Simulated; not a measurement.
# Hg2, a composed functional: a self-consistent calculation at fixed positions

Program: an electronic-structure code (development build), plane waves with its own PAW datasets. The cell is a known structure type with other elements put in, at an estimated volume. It was generated, and needn't be a real material.

## Input

Lengths are in Å, energies in eV and positions fractional. Keys for the starting density, mixing and convergence are left out.

```yaml
crystal:
  lattice:
    - [3.2511, 0.0, 0.0]
    - [-1.62555, 2.815538, 0.0]
    - [0.0, 0.0, 6.035208]
  atoms:
    - { symbol: Hg, position: [0.33333, 0.66667, 0.25] }
    - { symbol: Hg, position: [0.66666, 0.33333, 0.75] }
kpoints:
  mp_grid: { grid: [6, 6, 3], shift: [0.0, 0.0, 0.0] }
magnetization:
  spin_polarized: false
scf:
  occupations: { method: fermi_dirac }
  lower_state_search: "off"
hamiltonian:
  pseudopotentials: { kind: paw }
  xc:
    exchange: { pbe: { weight: 1.0, kappa: 0.903, mu: 0.1338 } }
    correlation: lda
basis:
  ecutwfc: 420
```

## Result

- Free energy: -27531.4956 eV per cell, -13765.7478 eV per atom (its zero depends on the PAW datasets)
- Energy extrapolated to zero smearing: -27531.4819 eV per cell
- Valence electrons: 40
- k-points at the start of the run: 14
- Spin: not polarised

Electrons near each atom are the smooth valence density's integral over a sphere (radii in Å: Hg 1.40). The spheres may overlap, only waves up to 11 Å⁻¹ are summed, and the values aren't ionic charges.

| Atom | Electrons |
|---|---|
| Hg 1 | 18.52 |
| Hg 2 | 18.52 |

Long-wave Fourier components of the smooth valence density, as its integral over the cell times exp(-iG·r), in electrons:

| h k l | d, Å | Re | Im |
|---|---|---|---|
| 0 0 2 | 3.018 | -25.2 | 0.00 |
| 1 0 0 | 2.816 | -11.9 | 0.00 |
| 0 1 0 | 2.816 | -11.9 | 0.00 |
| 1 -1 0 | 2.816 | -11.9 | 0.00 |
| 1 0 1 | 2.551 | -18.6 | 0.00 |
| 1 0 -1 | 2.551 | 18.6 | 0.00 |
| 0 1 1 | 2.551 | 18.6 | 0.00 |
| 0 1 -1 | 2.551 | -18.6 | 0.00 |
| 1 -1 1 | 2.551 | 18.6 | 0.00 |
| 1 -1 -1 | 2.551 | -18.6 | 0.00 |
| 1 0 2 | 2.059 | 8.15 | 0.00 |
| 1 0 -2 | 2.059 | 8.15 | 0.00 |
| 1 -1 2 | 2.059 | 8.15 | 0.00 |
| 1 -1 -2 | 2.059 | 8.15 | 0.00 |

This state isn't known to be the ground state.
